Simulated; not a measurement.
# FeSnCu2S4, a composed functional: a self-consistent calculation at fixed positions

Program: an electronic-structure code (development build), plane waves with its own PAW datasets. The cell is strained, with displaced atoms. It was generated, and needn't be a real material.

## Input

Lengths are in Å, energies in eV and positions fractional. Keys for the starting density, mixing and convergence are left out.

```yaml
crystal:
  lattice:
    - [-0.003152, 5.355955, -0.003275]
    - [5.360295, -0.003152, 0.00612]
    - [2.672561, 2.679618, -5.255751]
  atoms:
    - { symbol: Fe, position: [0.00059, 0.978131, 0.020273] }
    - { symbol: Sn, position: [0.524033, 0.526158, 0.989727] }
    - { symbol: Cu, position: [0.260851, 0.755299, 0.482666] }
    - { symbol: Cu, position: [0.733057, 0.267033, 0.481274] }
    - { symbol: S, position: [0.384738, 0.361382, 0.747955] }
    - { symbol: S, position: [0.637596, 0.108818, 0.261014] }
    - { symbol: S, position: [0.896829, 0.87399, 0.717606] }
    - { symbol: S, position: [0.117405, 0.610075, 0.278137] }
kpoints:
  mp_grid: { grid: [4, 4, 4], shift: [0.5, 0.5, 0.0] }
magnetization:
  spin_polarized: false
scf:
  occupations: { method: cold, width: 0.2497 }
  lower_state_search: "off"
hamiltonian:
  pseudopotentials: { kind: paw }
  xc: { exchange: { slater: 0.77, pbe: 0.23 }, correlation: pbe }
basis:
  ecutwfc: 420
```

## Result

- Free energy: -26833.0557 eV per cell, -3354.1320 eV per atom (its zero depends on the PAW datasets)
- Energy extrapolated to zero smearing: -26833.0496 eV per cell
- Valence electrons: 92
- k-points at the start of the run: 32
- Spin: not polarised

Electrons near each atom are the smooth valence density's integral over a sphere (radii in Å: Fe 1.40, Sn 1.40, Cu 1.40, S 1.32). The spheres may overlap, only waves up to 11 Å⁻¹ are summed, and the values aren't ionic charges.

| Atom | Electrons |
|---|---|
| Fe 1 | 15.62 |
| Sn 2 | 12.57 |
| Cu 3 | 18.97 |
| Cu 4 | 18.97 |
| S 5 | 5.40 |
| S 6 | 5.51 |
| S 7 | 5.49 |
| S 8 | 5.52 |

Long-wave Fourier components of the smooth valence density, as the integral over the cell of the density times exp(-iG·r), in electrons:

| h k l | d, Å | Re | Im |
|---|---|---|---|
| 0 0 1 | 5.257 | -11.0 | -4.97 |
| 0 1 0 | 4.780 | 2.02 | 3.52 |
| 1 0 1 | 4.775 | 5.65 | -0.89 |
| 0 1 1 | 4.771 | 4.17 | 0.48 |
| 1 0 0 | 4.770 | 0.75 | 1.65 |
| 1 -1 0 | 3.791 | -9.22 | -4.71 |
| 1 1 1 | 3.787 | -9.67 | -4.98 |
| 1 -1 1 | 3.079 | 49.3 | 14.0 |
| 1 1 0 | 3.074 | 48.4 | 8.18 |
| 1 1 2 | 3.071 | 48.3 | -8.31 |
| 1 -1 -1 | 3.071 | 47.6 | -11.7 |
| 0 1 -1 | 2.937 | 4.06 | 3.97 |
| 1 0 2 | 2.934 | 1.01 | -3.76 |
| 1 0 -1 | 2.931 | 4.88 | 2.86 |

This state isn't known to be the ground state. Spin polarisation was switched off, and a magnetic state may lie much lower.
